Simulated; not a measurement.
# Se4Cr2Ag2, a composed functional +U: a self-consistent calculation at fixed positions

Program: an electronic-structure code (development build), plane waves with its own PAW datasets. The cell is a slab in vacuum. It was generated, and needn't be a real material.

## Input

Lengths are in Å, energies in eV and positions fractional. Keys for the starting density, mixing and convergence are left out.

```yaml
crystal:
  lattice:
    - [3.618278, 0.0, 0.0]
    - [-1.810759, -7.011835, 0.0]
    - [0.0, 0.0, 21.69043791]
  atoms:
    - { symbol: Se, position: [0.947065, 0.45294, 0.40746554] }
    - { symbol: Se, position: [0.485701, 0.474488, 0.54201438] }
    - { symbol: Cr, position: [0.334734, 0.260256, 0.465022], spin: 3.0 }
    - { symbol: Cr, position: [0.830226, 0.316958, 0.60812225], spin: 3.0 }
    - { symbol: Ag, position: [0.09956, 0.790479, 0.39187775] }
    - { symbol: Ag, position: [0.713154, 0.907585, 0.52100081] }
    - { symbol: Se, position: [0.747157, 0.030848, 0.43412322] }
    - { symbol: Se, position: [0.321001, 0.113446, 0.56793061] }
kpoints:
  mp_grid: { grid: [5, 3, 1], shift: [0.0, 0.5, 0.0] }
magnetization:
  spin_polarized: true
scf:
  occupations: { method: fermi_dirac }
hamiltonian:
  pseudopotentials: { kind: paw }
  xc:
    exchange: { pbe: { weight: 1.0, kappa: 0.623, mu: 0.1659 } }
    correlation: pbe
  hubbard: { projectors: atomic, sites: [{ species: Cr, l: d, u_eff: 2.74 }] }
efield:
  axis: 3
  dipole_correction: true
  amplitude: 0.217
basis:
  ecutwfc: 420
```

## Result

- Free energy: -43556.2600 eV per cell, -5444.5325 eV per atom (its zero depends on the PAW datasets)
- Energy extrapolated to zero smearing: -43556.2003 eV per cell
- Valence electrons: 130
- k-points at the start of the run: 8
- Spin: collinear
- Total spin moment of the cell: about 6.4 μB

Electrons near each atom are the smooth valence density's integral over a sphere (radii in Å: Se 1.40, Cr 1.40, Ag 1.40). The spheres may overlap, only waves up to 11 Å⁻¹ are summed, and the values aren't ionic charges. The spin moments are the program's own, from other spheres that don't overlap.

| Atom | Electrons | Spin moment, μB |
|---|---|---|
| Se 1 | 15.02 | -0.24 |
| Se 2 | 15.23 | -0.19 |
| Cr 3 | 13.57 | 2.76 |
| Cr 4 | 13.31 | 3.31 |
| Ag 5 | 18.08 | -0.04 |
| Ag 6 | 18.52 | -0.03 |
| Se 7 | 15.66 | -0.09 |
| Se 8 | 15.43 | -0.15 |

Long-wave Fourier components of the smooth valence density, as the integral over the cell of the density times exp(-iG·r), in electrons:

| h k l | d, Å | Re | Im |
|---|---|---|---|
| 0 0 1 | 21.690 | -115 | -8.14 |
| 0 0 2 | 10.845 | 76.7 | 11.9 |
| 0 0 3 | 7.230 | -29.6 | -9.16 |
| 0 1 0 | 7.012 | 9.82 | -17.1 |
| 0 1 1 | 6.672 | 4.37 | 14.9 |
| 0 1 -1 | 6.672 | -25.2 | 17.1 |
| 0 1 2 | 5.888 | -9.96 | -11.0 |
| 0 1 -2 | 5.888 | 33.2 | -14.5 |
| 0 0 4 | 5.423 | -9.89 | 0.84 |
| 0 1 3 | 5.034 | 4.53 | 5.79 |
| 0 1 -3 | 5.034 | -29.0 | 9.37 |
| 0 0 5 | 4.338 | 31.3 | 9.65 |
| 0 1 4 | 4.290 | 8.38 | 0.60 |
| 0 1 -4 | 4.290 | 13.7 | -2.71 |

This state isn't known to be the ground state.
